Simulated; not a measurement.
# Rb2F6Ge, r2SCAN: a self-consistent calculation at fixed positions

Program: an electronic-structure code (development build), plane waves with its own PAW datasets. The cell is strained, with displaced atoms. It was generated, and needn't be a real material.

## Input

Lengths are in Å, energies in eV and positions fractional. Keys for the starting density, mixing and convergence are left out.

```yaml
crystal:
  lattice:
    - [6.059286, 0.039844, 0.19389]
    - [-2.995138, 5.051523, -0.086923]
    - [0.159576, 0.009524, 4.897652]
  atoms:
    - { symbol: Rb, position: [0.330301, 0.649432, 0.689963] }
    - { symbol: Rb, position: [0.655265, 0.333373, 0.290998] }
    - { symbol: F, position: [0.15361, 0.865901, 0.203889] }
    - { symbol: F, position: [0.136682, 0.278477, 0.206982] }
    - { symbol: F, position: [0.698255, 0.851847, 0.204386] }
    - { symbol: F, position: [0.85887, 0.146109, 0.79683] }
    - { symbol: F, position: [0.285993, 0.15013, 0.788733] }
    - { symbol: F, position: [0.842124, 0.709616, 0.800697] }
    - { symbol: Ge, position: [0.006862, 0.998221, 0.000438] }
kpoints:
  mp_grid: { grid: [4, 4, 4], shift: [0.0, 0.5, 0.5] }
magnetization:
  spin_polarized: false
scf:
  occupations: { method: fermi_dirac }
  lower_state_search: "off"
hamiltonian:
  pseudopotentials: { kind: paw }
  xc: r2scan
total_charge: -2
basis:
  ecutwfc: 500
```

## Result

- Free energy: -15708.0824 eV per cell, -1745.3425 eV per atom (its zero depends on the PAW datasets)
- Energy extrapolated to zero smearing: -15708.0597 eV per cell
- Valence electrons: 76
- k-points at the start of the run: 32
- Spin: not polarised

Electrons near each atom are the smooth valence density's integral over a sphere (radii in Å: Rb 1.40, F 0.96, Ge 1.40). The spheres may overlap, only waves up to 11 Å⁻¹ are summed, and the values aren't ionic charges.

| Atom | Electrons |
|---|---|
| Rb 1 | 7.54 |
| Rb 2 | 7.54 |
| F 3 | 6.82 |
| F 4 | 6.86 |
| F 5 | 6.81 |
| F 6 | 6.80 |
| F 7 | 6.86 |
| F 8 | 6.84 |
| Ge 9 | 15.77 |

Long-wave Fourier components of the smooth valence density, as its integral over the cell times exp(-iG·r), in electrons:

| h k l | d, Å | Re | Im |
|---|---|---|---|
| 1 0 0 | 5.226 | 17.1 | -0.72 |
| 1 -1 0 | 5.165 | 19.6 | 0.12 |
| 0 1 0 | 5.071 | 17.9 | -0.68 |
| 0 0 1 | 4.890 | 18.5 | -0.29 |
| 1 0 1 | 3.677 | 16.5 | 1.33 |
| 1 -1 1 | 3.650 | 13.1 | -0.03 |
| 0 1 1 | 3.526 | 14.3 | -1.05 |
| 0 1 -1 | 3.514 | 16.1 | 1.20 |
| 1 0 -1 | 3.473 | 14.2 | -0.07 |
| 1 -1 -1 | 3.460 | 16.6 | -1.74 |
| 2 -1 0 | 3.025 | 8.49 | -0.22 |
| 1 1 0 | 2.968 | 8.38 | -1.80 |
| 1 -2 0 | 2.935 | 8.85 | -0.73 |
| 2 -1 1 | 2.650 | 4.38 | -0.44 |

This state isn't known to be the ground state.
